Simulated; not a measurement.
# As4S8Mg4, r2SCAN: a self-consistent calculation at fixed positions

Program: an electronic-structure code (development build), plane waves with its own PAW datasets. The cell is a known structure type with other elements put in, at an estimated volume. It was generated, and needn't be a real material.

## Input

Lengths are in Å, energies in eV and positions fractional. Keys for the starting density, mixing and convergence are left out.

```yaml
crystal:
  lattice:
    - [5.821156, 0.0, 0.0]
    - [0.0, 11.216664, 0.0]
    - [-0.285234, 0.0, 5.535009]
  atoms:
    - { symbol: As, position: [0.4612, 0.141, 0.7786] }
    - { symbol: As, position: [0.5388, 0.641, 0.7214] }
    - { symbol: As, position: [0.5388, 0.859, 0.2214] }
    - { symbol: As, position: [0.4612, 0.359, 0.2786] }
    - { symbol: S, position: [0.5235, 0.1604, 0.3693] }
    - { symbol: S, position: [0.4765, 0.6604, 0.1307] }
    - { symbol: S, position: [0.4765, 0.8396, 0.6307] }
    - { symbol: S, position: [0.5235, 0.3396, 0.8693] }
    - { symbol: Mg, position: [0.0094, 0.1249, 0.269] }
    - { symbol: Mg, position: [0.9906, 0.6249, 0.231] }
    - { symbol: Mg, position: [0.9906, 0.8751, 0.731] }
    - { symbol: Mg, position: [0.0094, 0.3751, 0.769] }
    - { symbol: S, position: [0.0906, 0.3756, 0.275] }
    - { symbol: S, position: [0.9094, 0.8756, 0.225] }
    - { symbol: S, position: [0.9094, 0.6244, 0.725] }
    - { symbol: S, position: [0.0906, 0.1244, 0.775] }
kpoints:
  mp_grid: { grid: [3, 2, 3], shift: [0.0, 0.5, 0.0] }
magnetization:
  spin_polarized: false
scf:
  occupations: { method: fermi_dirac, width: 0.0305 }
  lower_state_search: "off"
hamiltonian:
  pseudopotentials: { kind: paw }
  xc: r2scan
basis:
  ecutwfc: 500
```

## Result

- Free energy: -34416.1420 eV per cell, -2151.0089 eV per atom (its zero depends on the PAW datasets)
- Energy extrapolated to zero smearing: -34416.1271 eV per cell
- Valence electrons: 148
- k-points at the start of the run: 5
- Spin: not polarised

Electrons near each atom are the smooth valence density's integral over a sphere (radii in Å: As 1.40, S 1.32, Mg 1.40). The spheres may overlap, only waves up to 11 Å⁻¹ are summed, and the values aren't ionic charges.

| Atom | Electrons |
|---|---|
| As 1 | 14.24 |
| As 2 | 14.24 |
| As 3 | 14.24 |
| As 4 | 14.24 |
| S 5 | 5.38 |
| S 6 | 5.38 |
| S 7 | 5.38 |
| S 8 | 5.38 |
| Mg 9 | 8.60 |
| Mg 10 | 8.60 |
| Mg 11 | 8.60 |
| Mg 12 | 8.60 |
| S 13 | 5.43 |
| S 14 | 5.43 |
| S 15 | 5.43 |
| S 16 | 5.43 |

Long-wave Fourier components of the smooth valence density, as its integral over the cell times exp(-iG·r), in electrons:

| h k l | d, Å | Re | Im |
|---|---|---|---|
| 1 0 0 | 5.813 | -19.6 | 0.00 |
| 0 2 0 | 5.608 | -18.3 | 0.00 |
| 1 1 0 | 5.161 | -15.6 | 0.00 |
| 1 -1 0 | 5.161 | 15.6 | 0.00 |
| 0 1 1 | 4.964 | -1.44 | 0.00 |
| 0 1 -1 | 4.964 | -1.44 | 0.00 |
| 1 2 0 | 4.036 | 15.4 | 0.00 |
| 1 -2 0 | 4.036 | 15.4 | 0.00 |
| 0 2 1 | 3.939 | 18.6 | 0.00 |
| 0 2 -1 | 3.939 | -18.6 | 0.00 |
| 1 1 -1 | 3.864 | -13.1 | 0.00 |
| 1 -1 -1 | 3.864 | -13.1 | 0.00 |
| 1 1 1 | 3.692 | 10.2 | 0.00 |
| 1 -1 1 | 3.692 | 10.2 | 0.00 |

This state isn't known to be the ground state.
